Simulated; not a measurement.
# F6MgPd, PBE: a self-consistent calculation at fixed positions

Program: an electronic-structure code (development build), plane waves with its own PAW datasets. The cell is strained, with displaced atoms. It was generated, and needn't be a real material.

## Input

Lengths are in Å, energies in eV and positions fractional. Keys for the starting density, mixing and convergence are left out.

```yaml
crystal:
  lattice:
    - [2.60084, 4.39831, 0.043672]
    - [-2.514558, 4.348495, 0.018583]
    - [-0.006124, -2.883171, 4.483535]
  atoms:
    - { symbol: F, position: [0.231258, 0.613322, 0.766954] }
    - { symbol: F, position: [0.903935, 0.239661, 0.773978] }
    - { symbol: F, position: [0.611482, 0.89772, 0.768922] }
    - { symbol: F, position: [0.747057, 0.368448, 0.222466] }
    - { symbol: F, position: [0.095457, 0.769496, 0.230756] }
    - { symbol: F, position: [0.37784, 0.109598, 0.24748] }
    - { symbol: Mg, position: [0.485741, 0.532622, 0.514651] }
    - { symbol: Pd, position: [0.00749, 0.96847, 0.98901] }
kpoints:
  mp_grid: { grid: [4, 4, 4], shift: [0.5, 0.5, 0.5] }
magnetization:
  spin_polarized: false
scf:
  occupations: { method: fermi_dirac }
  lower_state_search: "off"
hamiltonian:
  pseudopotentials: { kind: paw }
  xc: pbe
basis:
  ecutwfc: 420
```

## Result

- Free energy: -13746.1364 eV per cell, -1718.2670 eV per atom (its zero depends on the PAW datasets)
- Energy extrapolated to zero smearing: -13746.1362 eV per cell
- Valence electrons: 70
- k-points at the start of the run: 32
- Spin: not polarised

Electrons near each atom are the smooth valence density's integral over a sphere (radii in Å: F 0.96, Mg 1.40, Pd 1.40). The spheres may overlap, only waves up to 11 Å⁻¹ are summed, and the values aren't ionic charges.

| Atom | Electrons |
|---|---|
| F 1 | 6.79 |
| F 2 | 6.71 |
| F 3 | 6.72 |
| F 4 | 6.69 |
| F 5 | 6.82 |
| F 6 | 6.66 |
| Mg 7 | 9.37 |
| Pd 8 | 18.53 |

Long-wave Fourier components of the smooth valence density, as its integral over the cell times exp(-iG·r), in electrons:

| h k l | d, Å | Re | Im |
|---|---|---|---|
| 0 0 1 | 4.504 | 10.4 | 1.67 |
| 1 0 0 | 4.249 | 7.54 | -1.55 |
| 0 1 0 | 4.163 | 7.72 | 3.45 |
| 1 1 -1 | 4.143 | 7.73 | 2.35 |
| 1 1 0 | 3.695 | 23.8 | 1.67 |
| 1 0 -1 | 3.691 | 23.8 | 0.21 |
| 0 1 -1 | 3.676 | 23.6 | 1.33 |
| 1 0 1 | 2.712 | 15.3 | 1.42 |
| 0 1 1 | 2.673 | 12.7 | 0.01 |
| 1 1 -2 | 2.655 | 14.2 | 1.43 |
| 1 -1 0 | 2.557 | 2.21 | -0.78 |
| 2 1 -1 | 2.554 | 3.59 | -0.67 |
| 1 2 -1 | 2.511 | -0.21 | 0.98 |
| 1 1 1 | 2.313 | 3.17 | 2.06 |

This state isn't known to be the ground state.
